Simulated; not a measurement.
# S4Tm2, HSE06: a self-consistent calculation at fixed positions

Program: an electronic-structure code (development build), plane waves with its own PAW datasets. The cell is a known structure type with other elements put in, at an estimated volume. It was generated, and needn't be a real material.

## Input

Lengths are in Å, energies in eV and positions fractional. Keys for the starting density, mixing and convergence are left out.

```yaml
crystal:
  lattice:
    - [3.884517, 0.0, 0.0]
    - [0.0, 3.884517, 0.0]
    - [0.0, 0.0, 7.925364]
  atoms:
    - { symbol: S, position: [0.0, 0.0, 0.0] }
    - { symbol: S, position: [0.5, 0.5, 0.0] }
    - { symbol: S, position: [0.5, 0.0, 0.63] }
    - { symbol: S, position: [0.0, 0.5, 0.37] }
    - { symbol: Tm, position: [0.5, 0.0, 0.27], spin: 2.0 }
    - { symbol: Tm, position: [0.0, 0.5, 0.73], spin: -2.0 }
kpoints:
  mp_grid: { grid: [3, 3, 1], shift: [0, 0, 0] }
magnetization:
  spin_polarized: true
scf:
  occupations: { method: fermi_dirac, width: 0.0385 }
hamiltonian:
  pseudopotentials: { kind: paw }
  xc: hse06
total_charge: 1
basis:
  ecutwfc: 420
```

## Result

The hybrid ran on the mesh above. Its free energy and density were then corrected to a 5×5×3 mesh, by adding the change that a PBE run showed between the two meshes.

- Free energy: -29451.6974 eV per cell, -4908.6162 eV per atom (its zero depends on the PAW datasets)
- Valence electrons: 69
- Spin: collinear
- Total spin moment of the cell: about -0.8 μB

Electrons near each atom are the smooth valence density's integral over a sphere (radii in Å: S 1.32, Tm 1.40). The spheres may overlap, only waves up to 11 Å⁻¹ are summed, and the values aren't ionic charges. The spin moments are the program's own, from other spheres that don't overlap.

| Atom | Electrons | Spin moment, μB |
|---|---|---|
| S 1 | 5.08 | -0.11 |
| S 2 | 5.08 | -0.11 |
| S 3 | 5.26 | -0.21 |
| S 4 | 5.26 | -0.22 |
| Tm 5 | 20.49 | 1.99 |
| Tm 6 | 20.49 | -2.00 |

Long-wave Fourier components of the smooth valence density, as its integral over the cell times exp(-iG·r), in electrons:

| h k l | d, Å | Re | Im |
|---|---|---|---|
| 0 0 1 | 7.925 | -2.16 | 0.00 |
| 0 0 2 | 3.963 | -27.7 | 0.00 |
| 0 1 1 | 3.488 | 0.00 | -28.5 |
| 0 1 -1 | 3.488 | 0.00 | 28.5 |
| 1 0 1 | 3.488 | 0.00 | 28.5 |
| 1 0 -1 | 3.488 | 0.00 | -28.5 |
| 0 1 2 | 2.774 | 0.00 | 2.78 |
| 0 1 -2 | 2.774 | 0.00 | -2.78 |
| 1 0 2 | 2.774 | 0.00 | -2.78 |
| 1 0 -2 | 2.774 | 0.00 | 2.78 |
| 1 1 0 | 2.747 | -29.4 | 0.00 |
| 1 -1 0 | 2.747 | -29.4 | 0.00 |
| 0 0 3 | 2.642 | 17.4 | 0.00 |
| 1 1 1 | 2.595 | 9.99 | -0.02 |

This state isn't known to be the ground state. A hybrid can settle in a wrong state on a partly filled d or f shell, so these values are doubtful.
